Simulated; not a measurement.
# Si3SmBa4N6, PBEsol: a self-consistent calculation at fixed positions

Program: an electronic-structure code (development build), plane waves with its own PAW datasets. The cell is a known structure type with other elements put in, at an estimated volume. It was generated, and needn't be a real material.

## Input

Lengths are in Å, energies in eV and positions fractional. Keys for the starting density, mixing and convergence are left out.

```yaml
crystal:
  lattice:
    - [-4.09663, 4.09663, 4.09663]
    - [4.09663, -4.09663, 4.09663]
    - [4.09663, 4.09663, -4.09663]
  atoms:
    - { symbol: Si, position: [0.0, 0.5, 0.5] }
    - { symbol: Si, position: [0.5, 0.0, 0.5] }
    - { symbol: Si, position: [0.5, 0.5, 0.0] }
    - { symbol: Sm, position: [0.0, 0.0, 0.0] }
    - { symbol: Ba, position: [0.5, 0.5, 0.5] }
    - { symbol: Ba, position: [0.5, 0.0, 0.0] }
    - { symbol: Ba, position: [0.0, 0.0, 0.5] }
    - { symbol: Ba, position: [0.0, 0.5, 0.0] }
    - { symbol: "N", position: [0.0, 0.3311, 0.3311] }
    - { symbol: "N", position: [0.3311, 0.0, 0.3311] }
    - { symbol: "N", position: [0.0, 0.6689, 0.6689] }
    - { symbol: "N", position: [0.6689, 0.0, 0.6689] }
    - { symbol: "N", position: [0.3311, 0.3311, 0.0] }
    - { symbol: "N", position: [0.6689, 0.6689, 0.0] }
kpoints:
  mp_grid: { grid: [3, 3, 3], shift: [0.0, 0.0, 0.0] }
magnetization:
  spin_polarized: false
scf:
  occupations: { method: fermi_dirac }
  lower_state_search: "off"
hamiltonian:
  pseudopotentials: { kind: paw }
  xc: pbesol
basis:
  ecutwfc: 420
```

## Result

- Free energy: -35723.2263 eV per cell, -2551.6590 eV per atom (its zero depends on the PAW datasets)
- Energy extrapolated to zero smearing: -35722.7032 eV per cell
- Valence electrons: 98
- k-points at the start of the run: 4
- Spin: not polarised

Electrons near each atom are the smooth valence density's integral over a sphere (radii in Å: Si 1.40, Sm 1.40, Ba 1.40, N 1.02). The spheres may overlap, only waves up to 11 Å⁻¹ are summed, and the values aren't ionic charges.

| Atom | Electrons |
|---|---|
| Si 1 | 6.94 |
| Si 2 | 6.94 |
| Si 3 | 6.94 |
| Sm 4 | 13.73 |
| Ba 5 | 7.40 |
| Ba 6 | 7.40 |
| Ba 7 | 7.40 |
| Ba 8 | 7.40 |
| N 9 | 5.18 |
| N 10 | 5.18 |
| N 11 | 5.18 |
| N 12 | 5.18 |
| N 13 | 5.18 |
| N 14 | 5.18 |

Long-wave Fourier components of the smooth valence density, as its integral over the cell times exp(-iG·r), in electrons:

| h k l | d, Å | Re | Im |
|---|---|---|---|
| 0 0 1 | 5.793 | 10.5 | 0.00 |
| 0 1 0 | 5.793 | 10.5 | 0.00 |
| 0 1 -1 | 5.793 | 10.5 | 0.00 |
| 1 0 0 | 5.793 | 10.5 | 0.00 |
| 1 0 -1 | 5.793 | 10.5 | 0.00 |
| 1 -1 0 | 5.793 | 10.5 | 0.00 |
| 1 1 -1 | 4.097 | 8.08 | 0.00 |
| 1 -1 1 | 4.097 | 8.08 | 0.00 |
| 1 -1 -1 | 4.097 | 8.08 | 0.00 |
| 0 1 1 | 3.345 | -3.27 | 0.00 |
| 0 1 -2 | 3.345 | -3.27 | 0.00 |
| 0 2 -1 | 3.345 | -3.27 | 0.00 |
| 1 0 1 | 3.345 | -3.27 | 0.00 |
| 1 0 -2 | 3.345 | -3.27 | 0.00 |

This state isn't known to be the ground state.
